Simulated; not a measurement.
# Ge2I2S2, r2SCAN: a self-consistent calculation at fixed positions

Program: an electronic-structure code (development build), plane waves with its own PAW datasets. The cell is a known structure type with other elements put in, at an estimated volume. It was generated, and needn't be a real material.

## Input

Lengths are in Å, energies in eV and positions fractional. Keys for the starting density, mixing and convergence are left out.

```yaml
crystal:
  lattice:
    - [0.0, 4.209824, 0.0]
    - [4.209824, 0.0, 0.0]
    - [2.104912, 2.104912, -9.154079]
  atoms:
    - { symbol: Ge, position: [0.5, 0.0, 0.0] }
    - { symbol: Ge, position: [0.0, 0.5, 0.0] }
    - { symbol: I, position: [0.1394, 0.1394, 0.7212] }
    - { symbol: I, position: [0.8606, 0.8606, 0.2788] }
    - { symbol: S, position: [0.3113, 0.3113, 0.3774] }
    - { symbol: S, position: [0.6887, 0.6887, 0.6226] }
kpoints:
  mp_grid: { grid: [5, 5, 2], shift: [0.0, 0.0, 0.5] }
magnetization:
  spin_polarized: false
scf:
  occupations: { method: fermi_dirac, width: 0.0519 }
  lower_state_search: "off"
hamiltonian:
  pseudopotentials: { kind: paw }
  xc: r2scan
basis:
  ecutwfc: 500
```

## Result

- Free energy: -25467.9702 eV per cell, -4244.6617 eV per atom (its zero depends on the PAW datasets)
- Energy extrapolated to zero smearing: -25467.9360 eV per cell
- Valence electrons: 74
- k-points at the start of the run: 15
- Spin: not polarised

Electrons near each atom are the smooth valence density's integral over a sphere (radii in Å: Ge 1.40, I 1.40, S 1.32). The spheres may overlap, only waves up to 11 Å⁻¹ are summed, and the values aren't ionic charges.

| Atom | Electrons |
|---|---|
| Ge 1 | 12.48 |
| Ge 2 | 12.48 |
| I 3 | 14.83 |
| I 4 | 14.83 |
| S 5 | 4.95 |
| S 6 | 4.95 |

Long-wave Fourier components of the smooth valence density, as its integral over the cell times exp(-iG·r), in electrons:

| h k l | d, Å | Re | Im |
|---|---|---|---|
| 0 0 1 | 9.154 | 12.9 | 0.00 |
| 0 0 2 | 4.577 | -1.26 | 0.00 |
| 0 1 0 | 4.103 | 13.0 | 0.00 |
| 0 1 1 | 4.103 | 13.0 | 0.00 |
| 1 0 0 | 4.103 | 13.0 | 0.00 |
| 1 0 1 | 4.103 | 13.0 | 0.00 |
| 0 1 2 | 3.465 | -13.6 | 0.00 |
| 0 1 -1 | 3.465 | -13.6 | 0.00 |
| 1 0 2 | 3.465 | -13.6 | 0.00 |
| 1 0 -1 | 3.465 | -13.6 | 0.00 |
| 0 0 3 | 3.051 | 33.3 | 0.00 |
| 1 1 1 | 2.977 | 6.04 | 0.00 |
| 1 -1 0 | 2.977 | 6.02 | 0.00 |
| 1 1 0 | 2.831 | -25.1 | 0.00 |

This state isn't known to be the ground state.
